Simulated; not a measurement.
# O, r2SCAN: a self-consistent calculation at fixed positions

Program: an electronic-structure code (development build), plane waves with its own PAW datasets. The system is an isolated atom, molecule or cluster in a periodic box.

## Input

Lengths are in Å, energies in eV and positions fractional. Keys for the starting density, mixing and convergence are left out.

```yaml
crystal:
  lattice:
    - [9.442353, 0.0, 0.0]
    - [0.0, 9.301306, 0.0]
    - [0.0, 0.0, 9.949084]
  atoms:
    - { symbol: O, position: [0.078508, 0.972354, 0.812099] }
kpoints:
  mp_grid: { grid: [1, 1, 1], shift: [0.0, 0.0, 0.0] }
magnetization:
  spin_polarized: false
scf:
  occupations: { method: fermi_dirac, width: 0.1084 }
  lower_state_search: "off"
hamiltonian:
  pseudopotentials: { kind: paw }
  xc: r2scan
basis:
  ecutwfc: 500
```

## Result

- Free energy: -560.6763 eV per cell, -560.6763 eV per atom (its zero depends on the PAW datasets)
- Energy extrapolated to zero smearing: -560.4693 eV per cell
- Valence electrons: 6
- k-points at the start of the run: 1
- Spin: not polarised

Electrons near each atom are the smooth valence density's integral over a sphere (radii in Å: O 0.95). The spheres may overlap, only waves up to 11 Å⁻¹ are summed, and the values aren't ionic charges.

| Atom | Electrons |
|---|---|
| O 1 | 5.02 |

Long-wave Fourier components of the smooth valence density, as its integral over the cell times exp(-iG·r), in electrons:

| h k l | d, Å | Re | Im |
|---|---|---|---|
| 0 0 1 | 9.949 | 2.20 | 5.35 |
| 1 0 0 | 9.442 | 5.08 | -2.73 |
| 0 1 0 | 9.301 | 5.67 | 1.00 |
| 1 0 1 | 6.849 | 4.30 | 3.53 |
| 1 0 -1 | 6.849 | -0.57 | -5.54 |
| 0 1 1 | 6.795 | 1.20 | 5.44 |
| 0 1 -1 | 6.795 | 2.97 | -4.70 |
| 1 1 0 | 6.626 | 5.26 | -1.74 |
| 1 -1 0 | 6.626 | 4.36 | -3.43 |
| 1 1 1 | 5.515 | 3.49 | 4.06 |
| 1 1 -1 | 5.515 | 0.38 | -5.35 |
| 1 -1 1 | 5.515 | 4.67 | 2.63 |
| 1 -1 -1 | 5.515 | -1.46 | -5.15 |
| 0 0 2 | 4.974 | -3.71 | 3.68 |

This state isn't known to be the ground state.
